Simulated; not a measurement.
# HgF2, PBE: a self-consistent calculation at fixed positions

Program: an electronic-structure code (development build), plane waves with its own PAW datasets. The system is an isolated atom, molecule or cluster in a periodic box.

## Input

Lengths are in Å, energies in eV and positions fractional. Keys for the starting density, mixing and convergence are left out.

```yaml
crystal:
  lattice:
    - [12.33868, 0.0, 0.0]
    - [0.0, 12.049825, 0.0]
    - [0.0, 0.0, 10.060398]
  atoms:
    - { symbol: Hg, position: [0.497735376, 0.501691529, 0.507738743] }
    - { symbol: F, position: [0.394957442, 0.595574774, 0.484399648] }
    - { symbol: F, position: [0.605042558, 0.404425226, 0.515600352] }
kpoints:
  mp_grid: { grid: [1, 1, 1], shift: [0.0, 0.0, 0.0] }
magnetization:
  spin_polarized: false
scf:
  occupations: { method: fermi_dirac }
  lower_state_search: "off"
hamiltonian:
  pseudopotentials: { kind: paw }
  xc: pbe
basis:
  ecutwfc: 420
```

## Result

- Free energy: -15426.9164 eV per cell, -5142.3055 eV per atom (its zero depends on the PAW datasets)
- Energy extrapolated to zero smearing: -15426.9164 eV per cell
- Valence electrons: 34
- k-points at the start of the run: 1
- Spin: not polarised

Electrons near each atom are the smooth valence density's integral over a sphere (radii in Å: Hg 1.40, F 0.96). The spheres may overlap, only waves up to 11 Å⁻¹ are summed, and the values aren't ionic charges.

| Atom | Electrons |
|---|---|
| Hg 1 | 19.64 |
| F 2 | 6.87 |
| F 3 | 6.80 |

Long-wave Fourier components of the smooth valence density, as its integral over the cell times exp(-iG·r), in electrons:

| h k l | d, Å | Re | Im |
|---|---|---|---|
| 1 0 0 | 12.339 | -30.1 | -0.26 |
| 0 1 0 | 12.050 | -30.6 | 0.19 |
| 0 0 1 | 10.060 | -32.7 | 0.91 |
| 1 1 0 | 8.621 | 32.3 | 0.07 |
| 1 -1 0 | 8.621 | 22.5 | 0.43 |
| 1 0 1 | 7.797 | 28.1 | -0.64 |
| 1 0 -1 | 7.797 | 29.8 | 1.13 |
| 0 1 1 | 7.723 | 30.2 | -1.06 |
| 0 1 -1 | 7.723 | 28.7 | 0.70 |
| 1 1 1 | 6.546 | -31.0 | 0.80 |
| 1 1 -1 | 6.546 | -31.2 | -0.92 |
| 1 -1 1 | 6.546 | -20.4 | 0.44 |
| 1 -1 -1 | 6.546 | -22.9 | -1.27 |
| 2 0 0 | 6.169 | 20.6 | 0.48 |

This state isn't known to be the ground state.
